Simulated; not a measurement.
# Pd4Sb4Se4S, PBE: a self-consistent calculation at fixed positions

Program: an electronic-structure code (development build), plane waves with its own PAW datasets. The cell is a crystal's, with a point defect. It was generated, and needn't be a real material.

## Input

Lengths are in Å, energies in eV and positions fractional. Keys for the starting density, mixing and convergence are left out.

```yaml
crystal:
  lattice:
    - [6.670428, -0.079499, -0.031097]
    - [-0.079499, 6.61308, 0.011843]
    - [-0.031097, 0.011843, 6.570627]
  atoms:
    - { symbol: Pd, position: [0.250233, 0.764319, 0.236072] }
    - { symbol: Pd, position: [0.223372, 0.242648, 0.752773] }
    - { symbol: Pd, position: [0.741538, 0.756983, 0.761958] }
    - { symbol: Pd, position: [0.74062, 0.234021, 0.24462] }
    - { symbol: Sb, position: [0.137468, 0.141608, 0.148757] }
    - { symbol: Sb, position: [0.376103, 0.861922, 0.634049] }
    - { symbol: Sb, position: [0.634847, 0.396626, 0.837742] }
    - { symbol: Sb, position: [0.853552, 0.630599, 0.396006] }
    - { symbol: Se, position: [0.633664, 0.853037, 0.122152] }
    - { symbol: Se, position: [0.873446, 0.129219, 0.633036] }
    - { symbol: Se, position: [0.140501, 0.612962, 0.853754] }
    - { symbol: Se, position: [0.362028, 0.327532, 0.37408] }
    - { symbol: S, position: [0.07501, 0.266751, 0.456783] }
kpoints:
  mp_grid: { grid: [3, 3, 3], shift: [0.0, 0.0, 0.0] }
magnetization:
  spin_polarized: false
scf:
  occupations: { method: fermi_dirac }
  lower_state_search: "off"
hamiltonian:
  pseudopotentials: { kind: paw }
  xc: pbe
basis:
  ecutwfc: 420
```

## Result

- Free energy: -76604.8388 eV per cell, -5892.6799 eV per atom (its zero depends on the PAW datasets)
- Energy extrapolated to zero smearing: -76604.7380 eV per cell
- Valence electrons: 202
- k-points at the start of the run: 14
- Spin: not polarised

Electrons near each atom are the smooth valence density's integral over a sphere (radii in Å: Pd 1.40, Sb 1.40, Se 1.40, S 1.32). The spheres may overlap, only waves up to 11 Å⁻¹ are summed, and the values aren't ionic charges.

| Atom | Electrons |
|---|---|
| Pd 1 | 17.14 |
| Pd 2 | 17.55 |
| Pd 3 | 17.40 |
| Pd 4 | 17.21 |
| Sb 5 | 13.37 |
| Sb 6 | 13.01 |
| Sb 7 | 13.00 |
| Sb 8 | 12.98 |
| Se 9 | 14.94 |
| Se 10 | 15.44 |
| Se 11 | 14.93 |
| Se 12 | 15.46 |
| S 13 | 6.55 |

Long-wave Fourier components of the smooth valence density, as its integral over the cell times exp(-iG·r), in electrons:

| h k l | d, Å | Re | Im |
|---|---|---|---|
| 1 0 0 | 6.669 | 4.04 | -2.12 |
| 0 1 0 | 6.612 | 2.32 | -5.67 |
| 0 0 1 | 6.570 | -6.38 | 2.92 |
| 1 -1 0 | 4.752 | 6.14 | 10.6 |
| 1 0 -1 | 4.702 | -2.14 | -3.45 |
| 0 1 1 | 4.668 | -5.24 | 4.48 |
| 1 0 1 | 4.659 | -7.29 | 5.49 |
| 0 1 -1 | 4.652 | 3.89 | 18.8 |
| 1 1 0 | 4.640 | -8.18 | -7.82 |
| 1 -1 -1 | 3.867 | 1.54 | -14.3 |
| 1 -1 1 | 3.834 | -8.24 | 19.8 |
| 1 1 -1 | 3.797 | -1.03 | 17.1 |
| 1 1 1 | 3.783 | 1.96 | -12.7 |
| 2 0 0 | 3.334 | -58.3 | -9.45 |

This state isn't known to be the ground state.
